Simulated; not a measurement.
# Cu4NbHo, PBEsol +U with spin-orbit coupling: a self-consistent calculation at fixed positions

Program: an electronic-structure code (development build), plane waves with its own PAW datasets. The cell is a known structure type with other elements put in, at an estimated volume. It was generated, and needn't be a real material.

## Input

Lengths are in Å, energies in eV and positions fractional. Keys for the starting density, mixing and convergence are left out.

```yaml
crystal:
  lattice:
    - [0.0, 3.491024, 3.491024]
    - [3.491024, 0.0, 3.491024]
    - [3.491024, 3.491024, 0.0]
  atoms:
    - { symbol: Cu, position: [0.37423, 0.37423, 0.37423] }
    - { symbol: Cu, position: [0.87731, 0.37423, 0.37423] }
    - { symbol: Cu, position: [0.37423, 0.37423, 0.87731] }
    - { symbol: Cu, position: [0.37423, 0.87731, 0.37423] }
    - { symbol: Nb, position: [0.0, 0.0, 0.0] }
    - { symbol: Ho, position: [0.75, 0.75, 0.75] }
kpoints:
  mp_grid: { grid: [5, 5, 5], shift: [0.0, 0.0, 0.0] }
magnetization:
  noncollinear: true
  spin_orbit: true
scf:
  occupations: { method: methfessel_paxton, width: 0.1241 }
hamiltonian:
  pseudopotentials: { kind: paw_fr }
  xc: pbesol
  hubbard:
    projectors: all-electron-ortho-atomic
    sites: [{ species: Nb, l: d, u_eff: 7.06 }]
basis:
  ecutwfc: 420
```

## Result

- Free energy: -42064.3786 eV per cell, -7010.7298 eV per atom (its zero depends on the PAW datasets)
- Energy extrapolated to zero smearing: -42064.3679 eV per cell
- Valence electrons: 110
- k-points at the start of the run: 10
- Spin: spinor wavefunctions, with every site's spin moment under 0.01 μB

Electrons near each atom are the smooth valence density's integral over a sphere (radii in Å: Cu 1.40, Nb 1.40, Ho 1.40). The spheres may overlap, only waves up to 11 Å⁻¹ are summed, and the values aren't ionic charges.

| Atom | Electrons |
|---|---|
| Cu 1 | 19.01 |
| Cu 2 | 19.01 |
| Cu 3 | 19.01 |
| Cu 4 | 19.01 |
| Nb 5 | 11.13 |
| Ho 6 | 19.05 |

Eigenvalues of the Hubbard occupation matrices (spin and orbital together):

- Nb 5 4d: 0.10 0.10 0.14 0.14 0.14 0.14 0.85 0.85 0.85 0.85

Long-wave Fourier components of the smooth valence density, as its integral over the cell times exp(-iG·r), in electrons:

| h k l | d, Å | Re | Im |
|---|---|---|---|
| 0 0 1 | 4.031 | -13.8 | -7.23 |
| 0 1 0 | 4.031 | -13.8 | -7.23 |
| 1 0 0 | 4.031 | -13.8 | -7.23 |
| 1 1 1 | 4.031 | -13.8 | 7.23 |
| 0 1 1 | 3.491 | -7.63 | 0.00 |
| 1 0 1 | 3.491 | -7.63 | 0.00 |
| 1 1 0 | 3.491 | -7.63 | 0.00 |
| 0 1 -1 | 2.469 | 16.9 | 0.00 |
| 1 0 -1 | 2.469 | 16.9 | 0.00 |
| 1 1 2 | 2.469 | 16.9 | 0.00 |
| 1 2 1 | 2.469 | 16.9 | 0.00 |
| 1 -1 0 | 2.469 | 16.9 | 0.00 |
| 2 1 1 | 2.469 | 16.9 | 0.00 |
| 0 1 2 | 2.105 | 20.9 | -26.5 |

A later search on this cell and these settings reached a lower state, so the state above isn't the ground state. An open f shell has many self-consistent states, and a run often ends in a higher one.
